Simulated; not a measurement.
# Tl4Sr4Li4, a composed functional: a self-consistent calculation at fixed positions

Program: an electronic-structure code (development build), plane waves with its own PAW datasets. The cell is a known structure type with other elements put in, at an estimated volume. It was generated, and needn't be a real material.

## Input

Lengths are in Å, energies in eV and positions fractional. Keys for the starting density, mixing and convergence are left out.

```yaml
crystal:
  lattice:
    - [7.926832, 0.0, 0.0]
    - [0.0, 4.681785, 0.0]
    - [0.0, 0.0, 8.335833]
  atoms:
    - { symbol: Tl, position: [0.27496, 0.25, 0.40622] }
    - { symbol: Tl, position: [0.22504, 0.75, 0.90622] }
    - { symbol: Tl, position: [0.77496, 0.25, 0.09378] }
    - { symbol: Tl, position: [0.72504, 0.75, 0.59378] }
    - { symbol: Sr, position: [0.00642, 0.25, 0.70636] }
    - { symbol: Sr, position: [0.49358, 0.75, 0.20636] }
    - { symbol: Sr, position: [0.50642, 0.25, 0.79364] }
    - { symbol: Sr, position: [0.99358, 0.75, 0.29364] }
    - { symbol: Li, position: [0.157, 0.25, 0.074] }
    - { symbol: Li, position: [0.343, 0.75, 0.574] }
    - { symbol: Li, position: [0.657, 0.25, 0.426] }
    - { symbol: Li, position: [0.843, 0.75, 0.926] }
kpoints:
  mp_grid: { grid: [3, 4, 2], shift: [0.0, 0.0, 0.5] }
magnetization:
  spin_polarized: false
scf:
  occupations: { method: gaussian, width: 0.0447 }
  lower_state_search: "off"
hamiltonian:
  pseudopotentials: { kind: paw }
  xc: { exchange: pbe, correlation: lyp }
basis:
  ecutwfc: 420
```

## Result

- Free energy: -60711.3282 eV per cell, -5059.2774 eV per atom (its zero depends on the PAW datasets)
- Energy extrapolated to zero smearing: -60711.3211 eV per cell
- Valence electrons: 104
- k-points at the start of the run: 6
- Spin: not polarised

Electrons near each atom are the smooth valence density's integral over a sphere (radii in Å: Tl 1.40, Sr 1.40, Li 1.40). The spheres may overlap, only waves up to 11 Å⁻¹ are summed, and the values aren't ionic charges.

| Atom | Electrons |
|---|---|
| Tl 1 | 11.44 |
| Tl 2 | 11.44 |
| Tl 3 | 11.44 |
| Tl 4 | 11.44 |
| Sr 5 | 8.08 |
| Sr 6 | 8.08 |
| Sr 7 | 8.08 |
| Sr 8 | 8.08 |
| Li 9 | 2.74 |
| Li 10 | 2.74 |
| Li 11 | 2.74 |
| Li 12 | 2.74 |

Long-wave Fourier components of the smooth valence density, as its integral over the cell times exp(-iG·r), in electrons:

| h k l | d, Å | Re | Im |
|---|---|---|---|
| 1 0 1 | 5.744 | 2.30 | 0.00 |
| 1 0 -1 | 5.744 | 2.30 | 0.00 |
| 0 0 2 | 4.168 | -2.14 | 0.00 |
| 0 1 1 | 4.082 | -0.22 | 0.00 |
| 0 1 -1 | 4.082 | 0.22 | 0.00 |
| 2 0 0 | 3.963 | -13.1 | 0.00 |
| 1 0 2 | 3.689 | 24.7 | 0.00 |
| 1 0 -2 | 3.689 | -24.7 | 0.00 |
| 1 1 1 | 3.629 | 21.3 | 0.00 |
| 1 1 -1 | 3.629 | 21.3 | 0.00 |
| 1 -1 1 | 3.629 | -21.3 | 0.00 |
| 1 -1 -1 | 3.629 | -21.3 | 0.00 |
| 2 0 1 | 3.579 | 3.98 | 0.00 |
| 2 0 -1 | 3.579 | -3.98 | 0.00 |

This state isn't known to be the ground state.
